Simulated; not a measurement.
# ThS2, PBE: a self-consistent calculation at fixed positions

Program: an electronic-structure code (development build), plane waves with its own PAW datasets. The cell is a known structure type with other elements put in, then strained and with its atoms displaced. It was generated, and needn't be a real material.

## Input

Lengths are in Å, energies in eV and positions fractional. Keys for the starting density, mixing and convergence are left out.

```yaml
crystal:
  lattice:
    - [1.877391, 3.255197, -0.013242]
    - [-1.908751, 3.273302, -0.026436]
    - [0.021263, -0.036918, 6.207561]
  atoms:
    - { symbol: Th, position: [0.970845, 0.02072, 0.002266] }
    - { symbol: S, position: [0.3255, 0.327712, 0.23226] }
    - { symbol: S, position: [0.663972, 0.664778, 0.741] }
kpoints:
  mp_grid: { grid: [6, 6, 3], shift: [0.5, 0.5, 0.0] }
magnetization:
  spin_polarized: false
scf:
  occupations: { method: fermi_dirac }
  lower_state_search: "off"
hamiltonian:
  pseudopotentials: { kind: paw }
  xc: pbe
basis:
  ecutwfc: 420
```

## Result

- Free energy: -15042.2303 eV per cell, -5014.0768 eV per atom (its zero depends on the PAW datasets)
- Energy extrapolated to zero smearing: -15042.2303 eV per cell
- Valence electrons: 24
- k-points at the start of the run: 54
- Spin: not polarised

Electrons near each atom are the smooth valence density's integral over a sphere (radii in Å: Th 1.40, S 1.32). The spheres may overlap, only waves up to 11 Å⁻¹ are summed, and the values aren't ionic charges.

| Atom | Electrons |
|---|---|
| Th 1 | 8.80 |
| S 2 | 5.61 |
| S 3 | 5.46 |

Long-wave Fourier components of the smooth valence density, as its integral over the cell times exp(-iG·r), in electrons:

| h k l | d, Å | Re | Im |
|---|---|---|---|
| 0 0 1 | 6.207 | 9.16 | -0.06 |
| 0 1 0 | 3.289 | 1.49 | -0.70 |
| 1 1 0 | 3.264 | 1.27 | 0.06 |
| 1 0 0 | 3.262 | 1.44 | 0.74 |
| 0 0 2 | 3.104 | -1.34 | -1.09 |
| 0 1 -1 | 2.921 | 8.00 | -0.69 |
| 1 1 -1 | 2.903 | -0.82 | 0.37 |
| 0 1 1 | 2.892 | -0.93 | -1.02 |
| 1 0 -1 | 2.887 | 7.76 | 0.47 |
| 1 0 1 | 2.887 | -0.94 | 0.10 |
| 1 1 1 | 2.875 | 7.58 | 0.72 |
| 0 1 -2 | 2.271 | 3.66 | -0.36 |
| 1 1 -2 | 2.263 | 2.88 | 0.02 |
| 1 0 -2 | 2.248 | 3.49 | 0.17 |

This state isn't known to be the ground state.
